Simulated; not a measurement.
# TmPd2Si2, PBE: a self-consistent calculation at fixed positions

Program: an electronic-structure code (development build), plane waves with its own PAW datasets. The cell matches entry 1538946 of the Crystallography Open Database, at 1.009 times its volume per atom.

## Input

Lengths are in Å, energies in eV and positions fractional. Keys for the starting density, mixing and convergence are left out.

```yaml
crystal:
  lattice:
    - [-2.05492427, 2.05492427, 4.95528591]
    - [2.05492427, -2.05492427, 4.95528591]
    - [2.05492427, 2.05492427, -4.95528591]
  atoms:
    - { symbol: Tm, position: [0.0, 0.0, 0.0] }
    - { symbol: Pd, position: [0.75, 0.25, 0.5] }
    - { symbol: Pd, position: [0.25, 0.75, 0.5] }
    - { symbol: Si, position: [0.375, 0.375, 0.0] }
    - { symbol: Si, position: [0.625, 0.625, 0.0] }
kpoints:
  mp_grid: { grid: [5, 5, 6], shift: [0.5, 0.5, 0.5] }
magnetization:
  spin_polarized: true
scf:
  occupations: { method: fermi_dirac }
hamiltonian:
  pseudopotentials: { kind: paw }
  xc: pbe
basis:
  ecutwfc: 420
```

## Result

- Free energy: -28133.1652 eV per cell, -5626.6330 eV per atom (its zero depends on the PAW datasets)
- Energy extrapolated to zero smearing: -28133.0273 eV per cell
- Valence electrons: 67
- k-points at the start of the run: 75 (the crystal's symmetry wasn't imposed)
- Spin: collinear
- Total spin moment of the cell: about 1.4 μB

Electrons near each atom are the smooth valence density's integral over a sphere (radii in Å: Tm 1.40, Pd 1.40, Si 1.40). The spheres may overlap, only waves up to 11 Å⁻¹ are summed, and the values aren't ionic charges. The spin moments are the program's own, from other spheres that don't overlap.

| Atom | Electrons | Spin moment, μB |
|---|---|---|
| Tm 1 | 20.81 | 1.41 |
| Pd 2 | 17.69 | 0.00 |
| Pd 3 | 17.69 | 0.00 |
| Si 4 | 3.79 | 0.00 |
| Si 5 | 3.79 | 0.00 |

Long-wave Fourier components of the smooth valence density, as its integral over the cell times exp(-iG·r), in electrons:

| h k l | d, Å | Re | Im |
|---|---|---|---|
| 1 1 -1 | 4.955 | -10.9 | 0.00 |
| 0 1 0 | 3.796 | 15.1 | 0.00 |
| 0 1 -1 | 3.796 | 15.1 | 0.00 |
| 1 0 0 | 3.796 | 15.1 | 0.00 |
| 1 0 -1 | 3.796 | 15.1 | 0.00 |
| 0 0 1 | 2.906 | -5.35 | 0.00 |
| 1 -1 0 | 2.906 | -5.35 | 0.00 |
| 1 2 -2 | 2.575 | 15.1 | 0.00 |
| 1 2 -1 | 2.575 | 15.1 | 0.00 |
| 2 1 -2 | 2.575 | 15.1 | 0.00 |
| 2 1 -1 | 2.575 | 15.1 | 0.00 |
| 0 2 -1 | 2.507 | 33.7 | 0.00 |
| 1 1 0 | 2.507 | 33.7 | 0.00 |
| 1 1 -2 | 2.507 | 33.7 | 0.00 |

This state isn't known to be the ground state. An open f shell has many self-consistent states, and a run often ends in a higher one.
